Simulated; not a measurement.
# Y4C4I4, LDA: a self-consistent calculation at fixed positions

Program: an electronic-structure code (development build), plane waves with its own PAW datasets. The cell is strained, with displaced atoms. It was generated, and needn't be a real material.

## Input

Lengths are in Å, energies in eV and positions fractional. Keys for the starting density, mixing and convergence are left out.

```yaml
crystal:
  lattice:
    - [3.736162, 5.926275, -0.1045]
    - [3.566218, -1.870305, 0.04562]
    - [-3.130077, -1.814207, -10.599765]
  atoms:
    - { symbol: "Y", position: [0.005257, 0.1567, 0.874408] }
    - { symbol: "Y", position: [0.501797, 0.647635, 0.862062] }
    - { symbol: "Y", position: [0.490985, 0.337506, 0.146011] }
    - { symbol: "Y", position: [0.974529, 0.871352, 0.125184] }
    - { symbol: C, position: [0.207539, 0.59639, 0.959931] }
    - { symbol: C, position: [0.692825, 0.12563, 0.969688] }
    - { symbol: C, position: [0.306482, 0.8823, 0.026436] }
    - { symbol: C, position: [0.796698, 0.380771, 0.033761] }
    - { symbol: I, position: [0.730482, 0.898089, 0.327164] }
    - { symbol: I, position: [0.251187, 0.396041, 0.339626] }
    - { symbol: I, position: [0.740914, 0.564163, 0.663888] }
    - { symbol: I, position: [0.242348, 0.123701, 0.659991] }
kpoints:
  mp_grid: { grid: [3, 5, 2], shift: [0.5, 0.0, 0.0] }
magnetization:
  spin_polarized: false
scf:
  occupations: { method: fermi_dirac }
  lower_state_search: "off"
hamiltonian:
  pseudopotentials: { kind: paw }
  xc: lda
basis:
  ecutwfc: 420
```

## Result

- Free energy: -45387.6521 eV per cell, -3782.3043 eV per atom (its zero depends on the PAW datasets)
- Energy extrapolated to zero smearing: -45387.6024 eV per cell
- Valence electrons: 128
- k-points at the start of the run: 16
- Spin: not polarised

Electrons near each atom are the smooth valence density's integral over a sphere (radii in Å: Y 1.40, C 1.06, I 1.40). The spheres may overlap, only waves up to 11 Å⁻¹ are summed, and the values aren't ionic charges.

| Atom | Electrons |
|---|---|
| Y 1 | 8.95 |
| Y 2 | 8.90 |
| Y 3 | 8.93 |
| Y 4 | 8.93 |
| C 5 | 4.08 |
| C 6 | 4.26 |
| C 7 | 4.07 |
| C 8 | 4.28 |
| I 9 | 15.16 |
| I 10 | 15.12 |
| I 11 | 15.12 |
| I 12 | 15.12 |

Long-wave Fourier components of the smooth valence density, as its integral over the cell times exp(-iG·r), in electrons:

| h k l | d, Å | Re | Im |
|---|---|---|---|
| 0 0 1 | 10.624 | 8.92 | -0.51 |
| 1 0 0 | 6.739 | -2.73 | 0.55 |
| 1 0 -1 | 6.518 | 0.33 | -0.01 |
| 0 0 2 | 5.312 | -17.7 | -0.32 |
| 1 0 1 | 5.115 | 2.89 | 3.60 |
| 1 0 -2 | 4.835 | 1.26 | -0.76 |
| 0 1 0 | 3.957 | -1.95 | -5.52 |
| 0 1 -1 | 3.931 | 0.68 | 5.57 |
| 1 0 2 | 3.724 | 5.39 | -3.23 |
| 1 1 -1 | 3.602 | -19.1 | -2.01 |
| 0 0 3 | 3.542 | 35.0 | 3.27 |
| 1 0 -3 | 3.541 | 0.61 | 0.79 |
| 0 1 1 | 3.520 | 4.30 | -1.95 |
| 2 0 -1 | 3.487 | 27.3 | 3.96 |

This state isn't known to be the ground state.
